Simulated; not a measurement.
# Li3Sn3, a composed functional: a self-consistent calculation at fixed positions

Program: an electronic-structure code (development build), plane waves with its own PAW datasets. The cell matches entry 7221163 of the Crystallography Open Database, at 1.037 times its volume per atom.

## Input

Lengths are in Å, energies in eV and positions fractional. Keys for the starting density, mixing and convergence are left out.

```yaml
crystal:
  lattice:
    - [5.23335075, 0.0, 0.0]
    - [0.0, 3.21896623, 0.0]
    - [-1.96168661, 0.0, 7.58528134]
  atoms:
    - { symbol: Li, position: [0.263, 0.5, 0.336] }
    - { symbol: Li, position: [0.737, 0.5, 0.664] }
    - { symbol: Sn, position: [0.234, 0.0, 0.66] }
    - { symbol: Sn, position: [0.766, 0.0, 0.34] }
    - { symbol: Li, position: [0.5, 0.5, 0.0] }
    - { symbol: Sn, position: [0.0, 0.0, 0.0] }
kpoints:
  mp_grid: { grid: [2, 4, 2], shift: [0, 0, 0] }
magnetization:
  spin_polarized: false
scf:
  occupations: { method: fermi_dirac }
hamiltonian:
  pseudopotentials: { kind: paw }
  xc: { exchange: pbesol, correlation: pbesol, exx: { coeff: 0.374 } }
basis:
  ecutwfc: 420
```

## Result

The hybrid ran on the mesh above. Its free energy and density were then corrected to a 4×6×3 mesh, by adding the change that a PBEsol run showed between the two meshes.

- Free energy: -18572.3274 eV per cell, -3095.3879 eV per atom (its zero depends on the PAW datasets)
- Valence electrons: 51
- k-points at the start of the run: 12
- Spin: not polarised

Electrons near each atom are the smooth valence density's integral over a sphere (radii in Å: Li 1.40, Sn 1.40). The spheres may overlap, only waves up to 11 Å⁻¹ are summed, and the values aren't ionic charges.

| Atom | Electrons |
|---|---|
| Li 1 | 2.61 |
| Li 2 | 2.61 |
| Sn 3 | 12.20 |
| Sn 4 | 12.20 |
| Li 5 | 2.56 |
| Sn 6 | 12.18 |

Long-wave Fourier components of the smooth valence density, as its integral over the cell times exp(-iG·r), in electrons:

| h k l | d, Å | Re | Im |
|---|---|---|---|
| 0 0 1 | 7.585 | -0.98 | 0.00 |
| 1 0 0 | 5.067 | 10.8 | 0.00 |
| 1 0 -1 | 4.805 | -6.77 | 0.00 |
| 1 0 1 | 3.797 | 19.5 | 0.00 |
| 0 0 2 | 3.793 | 1.55 | 0.00 |
| 1 0 -2 | 3.483 | 19.6 | 0.00 |
| 0 1 0 | 3.219 | 20.3 | 0.00 |
| 0 1 1 | 2.963 | -0.55 | 0.00 |
| 0 1 -1 | 2.963 | -0.55 | 0.00 |
| 1 0 2 | 2.726 | -5.16 | 0.00 |
| 1 1 0 | 2.717 | 10.9 | 0.00 |
| 1 -1 0 | 2.717 | 10.9 | 0.00 |
| 1 1 -1 | 2.674 | -7.10 | 0.00 |
| 1 -1 -1 | 2.674 | -7.10 | 0.00 |

This state isn't known to be the ground state.
